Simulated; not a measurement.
# S8Nb2Cs4N2, PBE: a self-consistent calculation at fixed positions

Program: an electronic-structure code (development build), plane waves with its own PAW datasets. The cell is a slab in vacuum. It was generated, and needn't be a real material.

## Input

Lengths are in Å, energies in eV and positions fractional. Keys for the starting density, mixing and convergence are left out.

```yaml
crystal:
  lattice:
    - [12.406859, 0.0, 0.0]
    - [-1.459577, -5.580327, 0.0]
    - [0.0, 0.0, 19.069246]
  atoms:
    - { symbol: S, position: [0.152831, 0.149885, 0.080264] }
    - { symbol: S, position: [0.140004, 0.592197, 0.214989] }
    - { symbol: S, position: [0.353805, 0.26079, 0.220336] }
    - { symbol: S, position: [0.3626, 0.68388, 0.072576] }
    - { symbol: S, position: [0.853753, 0.686131, 0.036321] }
    - { symbol: S, position: [0.843653, 0.772572, 0.254686] }
    - { symbol: S, position: [0.644084, 0.084873, 0.247921] }
    - { symbol: S, position: [0.640846, 0.186237, 0.028632] }
    - { symbol: Nb, position: [0.755045, 0.89151, 0.334292] }
    - { symbol: Nb, position: [0.24933, 0.421789, 0.141198] }
    - { symbol: Cs, position: [0.099841, 0.12284, 0.331826] }
    - { symbol: Cs, position: [0.385565, 0.715643, 0.320477] }
    - { symbol: Cs, position: [0.892869, 0.258007, 0.148487] }
    - { symbol: Cs, position: [0.603748, 0.627068, 0.143558] }
    - { symbol: "N", position: [0.739601, 0.391295, 0.330398] }
    - { symbol: "N", position: [0.252455, 0.895415, 0.152587] }
kpoints:
  mp_grid: { grid: [2, 3, 1], shift: [0.5, 0.5, 0.0] }
magnetization:
  spin_polarized: false
scf:
  occupations: { method: fermi_dirac }
  lower_state_search: "off"
hamiltonian:
  pseudopotentials: { kind: paw }
  xc: pbe
basis:
  ecutwfc: 420
```

## Result

- Free energy: -39765.4414 eV per cell, -2485.3401 eV per atom (its zero depends on the PAW datasets)
- Energy extrapolated to zero smearing: -39765.0516 eV per cell
- Valence electrons: 120
- k-points at the start of the run: 3
- Spin: not polarised

Electrons near each atom are the smooth valence density's integral over a sphere (radii in Å: S 1.32, Nb 1.40, Cs 1.40, N 1.02). The spheres may overlap, only waves up to 11 Å⁻¹ are summed, and the values aren't ionic charges.

| Atom | Electrons |
|---|---|
| S 1 | 5.46 |
| S 2 | 5.28 |
| S 3 | 5.29 |
| S 4 | 5.26 |
| S 5 | 4.87 |
| S 6 | 5.47 |
| S 7 | 5.08 |
| S 8 | 4.85 |
| Nb 9 | 11.33 |
| Nb 10 | 11.91 |
| Cs 11 | 6.67 |
| Cs 12 | 6.69 |
| Cs 13 | 6.69 |
| Cs 14 | 6.69 |
| N 15 | 4.24 |
| N 16 | 4.22 |

Long-wave Fourier components of the smooth valence density, as its integral over the cell times exp(-iG·r), in electrons:

| h k l | d, Å | Re | Im |
|---|---|---|---|
| 0 0 1 | 19.069 | 29.4 | -89.5 |
| 1 0 0 | 12.003 | -0.43 | 0.58 |
| 1 0 1 | 10.158 | -2.87 | -9.56 |
| 1 0 -1 | 10.158 | -0.12 | -9.42 |
| 0 0 2 | 9.535 | -30.6 | -21.9 |
| 1 0 2 | 7.466 | -21.0 | 1.75 |
| 1 0 -2 | 7.466 | 20.5 | -0.21 |
| 0 0 3 | 6.356 | 6.47 | -6.29 |
| 2 0 0 | 6.002 | -34.5 | 0.43 |
| 2 0 1 | 5.725 | -5.32 | 26.5 |
| 2 0 -1 | 5.725 | -6.58 | -26.7 |
| 1 -1 0 | 5.635 | 11.1 | 18.8 |
| 1 0 3 | 5.617 | -6.90 | 22.4 |
| 1 0 -3 | 5.617 | 6.29 | 24.4 |

This state isn't known to be the ground state.
